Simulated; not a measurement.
# Sn6ZrSb6, PBE: a self-consistent calculation at fixed positions

Program: an electronic-structure code (development build), plane waves with its own PAW datasets. The cell is a known structure type with other elements put in, then strained and with its atoms displaced. It was generated, and needn't be a real material.

## Input

Lengths are in Å, energies in eV and positions fractional. Keys for the starting density, mixing and convergence are left out.

```yaml
crystal:
  lattice:
    - [3.131168, 5.41238, -0.020664]
    - [-3.082562, 5.384318, -0.003983]
    - [-0.025735, -0.021954, 9.574224]
  atoms:
    - { symbol: Sn, position: [0.38579, 0.287237, 0.001214] }
    - { symbol: Sn, position: [0.611377, 0.699076, 0.027675] }
    - { symbol: Sn, position: [0.946049, 0.054881, 0.373637] }
    - { symbol: Sn, position: [0.025283, 0.969972, 0.632877] }
    - { symbol: Zr, position: [0.048979, 0.96062, 0.003225] }
    - { symbol: Sb, position: [0.522839, 0.48836, 0.251492] }
    - { symbol: Sb, position: [0.454512, 0.026806, 0.241749] }
    - { symbol: Sb, position: [0.058564, 0.415808, 0.254469] }
    - { symbol: Sb, position: [0.972153, 0.507578, 0.756042] }
    - { symbol: Sb, position: [0.457632, 0.057949, 0.775301] }
    - { symbol: Sb, position: [0.547043, 0.423089, 0.742227] }
    - { symbol: Sn, position: [0.332695, 0.353285, 0.499813] }
    - { symbol: Sn, position: [0.692685, 0.691857, 0.514248] }
kpoints:
  mp_grid: { grid: [4, 4, 2], shift: [0.5, 0.0, 0.0] }
magnetization:
  spin_polarized: false
scf:
  occupations: { method: fermi_dirac }
  lower_state_search: "off"
hamiltonian:
  pseudopotentials: { kind: paw }
  xc: pbe
basis:
  ecutwfc: 420
```

## Result

- Free energy: -79225.6052 eV per cell, -6094.2773 eV per atom (its zero depends on the PAW datasets)
- Energy extrapolated to zero smearing: -79225.4793 eV per cell
- Valence electrons: 186
- k-points at the start of the run: 16
- Spin: not polarised

Electrons near each atom are the smooth valence density's integral over a sphere (radii in Å: Sn 1.40, Zr 1.40, Sb 1.40). The spheres may overlap, only waves up to 11 Å⁻¹ are summed, and the values aren't ionic charges.

| Atom | Electrons |
|---|---|
| Sn 1 | 12.51 |
| Sn 2 | 12.38 |
| Sn 3 | 12.36 |
| Sn 4 | 12.29 |
| Zr 5 | 9.73 |
| Sb 6 | 13.22 |
| Sb 7 | 13.44 |
| Sb 8 | 13.37 |
| Sb 9 | 13.16 |
| Sb 10 | 13.37 |
| Sb 11 | 13.26 |
| Sn 12 | 12.32 |
| Sn 13 | 12.22 |

Long-wave Fourier components of the smooth valence density, as its integral over the cell times exp(-iG·r), in electrons:

| h k l | d, Å | Re | Im |
|---|---|---|---|
| 0 0 1 | 9.574 | -4.85 | -1.24 |
| 1 0 0 | 5.406 | -20.4 | -3.89 |
| 1 1 0 | 5.398 | -15.1 | -0.17 |
| 0 1 0 | 5.364 | -8.88 | -16.9 |
| 0 0 2 | 4.787 | -19.8 | -3.02 |
| 1 0 -1 | 4.722 | -10.8 | -8.31 |
| 1 1 -1 | 4.711 | 0.89 | -3.86 |
| 1 0 1 | 4.694 | -19.2 | -2.92 |
| 1 1 1 | 4.693 | -13.5 | -3.84 |
| 0 1 1 | 4.685 | -1.79 | 0.91 |
| 0 1 -1 | 4.675 | 4.24 | 1.45 |
| 1 0 -2 | 3.596 | 3.37 | -1.67 |
| 1 1 -2 | 3.590 | 11.0 | 6.02 |
| 0 1 2 | 3.576 | 20.8 | 19.4 |

This state isn't known to be the ground state.
